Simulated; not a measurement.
# La3Ca3As3, r2SCAN: a self-consistent calculation at fixed positions

Program: an electronic-structure code (development build), plane waves with its own PAW datasets. The cell is a known structure type with other elements put in, at an estimated volume. It was generated, and needn't be a real material.

## Input

Lengths are in Å, energies in eV and positions fractional. Keys for the starting density, mixing and convergence are left out.

```yaml
crystal:
  lattice:
    - [7.631604, 0.0, 0.0]
    - [-3.815802, 6.609166, 0.0]
    - [0.0, 0.0, 4.523452]
  atoms:
    - { symbol: La, position: [0.2492, 0.0, 0.0] }
    - { symbol: La, position: [0.7508, 0.7508, 0.0] }
    - { symbol: La, position: [0.0, 0.2492, 0.0] }
    - { symbol: Ca, position: [0.5854, 0.0, 0.5] }
    - { symbol: Ca, position: [0.4146, 0.4146, 0.5] }
    - { symbol: Ca, position: [0.0, 0.5854, 0.5] }
    - { symbol: As, position: [0.3333, 0.6667, 0.0] }
    - { symbol: As, position: [0.6667, 0.3333, 0.0] }
    - { symbol: As, position: [0.0, 0.0, 0.5] }
kpoints:
  mp_grid: { grid: [3, 3, 4], shift: [0.0, 0.0, 0.5] }
magnetization:
  spin_polarized: false
scf:
  occupations: { method: fermi_dirac, width: 0.0365 }
  lower_state_search: "off"
hamiltonian:
  pseudopotentials: { kind: paw }
  xc: r2scan
basis:
  ecutwfc: 500
```

## Result

- Free energy: -38860.4012 eV per cell, -4317.8224 eV per atom (its zero depends on the PAW datasets)
- Energy extrapolated to zero smearing: -38860.3920 eV per cell
- Valence electrons: 108
- k-points at the start of the run: 8
- Spin: not polarised

Electrons near each atom are the smooth valence density's integral over a sphere (radii in Å: La 1.40, Ca 1.40, As 1.40). The spheres may overlap, only waves up to 11 Å⁻¹ are summed, and the values aren't ionic charges.

| Atom | Electrons |
|---|---|
| La 1 | 8.44 |
| La 2 | 8.44 |
| La 3 | 8.44 |
| Ca 4 | 8.49 |
| Ca 5 | 8.49 |
| Ca 6 | 8.49 |
| As 7 | 14.25 |
| As 8 | 14.25 |
| As 9 | 14.36 |

Long-wave Fourier components of the smooth valence density, as its integral over the cell times exp(-iG·r), in electrons:

| h k l | d, Å | Re | Im |
|---|---|---|---|
| 0 1 0 | 6.609 | 2.68 | 0.00 |
| 1 0 0 | 6.609 | 2.68 | 0.00 |
| 1 -1 0 | 6.609 | 2.67 | 0.00 |
| 0 0 1 | 4.524 | 10.6 | 0.00 |
| 1 1 0 | 3.816 | 21.1 | 1.28 |
| 1 -2 0 | 3.816 | 21.1 | 1.28 |
| 2 -1 0 | 3.816 | 21.1 | -1.28 |
| 0 1 1 | 3.733 | -12.7 | 0.00 |
| 0 1 -1 | 3.733 | -12.7 | 0.00 |
| 1 0 1 | 3.733 | -12.7 | 0.00 |
| 1 0 -1 | 3.733 | -12.7 | 0.00 |
| 1 -1 1 | 3.733 | -12.8 | 0.00 |
| 1 -1 -1 | 3.733 | -12.8 | 0.00 |
| 0 2 0 | 3.305 | 7.08 | 0.00 |

This state isn't known to be the ground state.
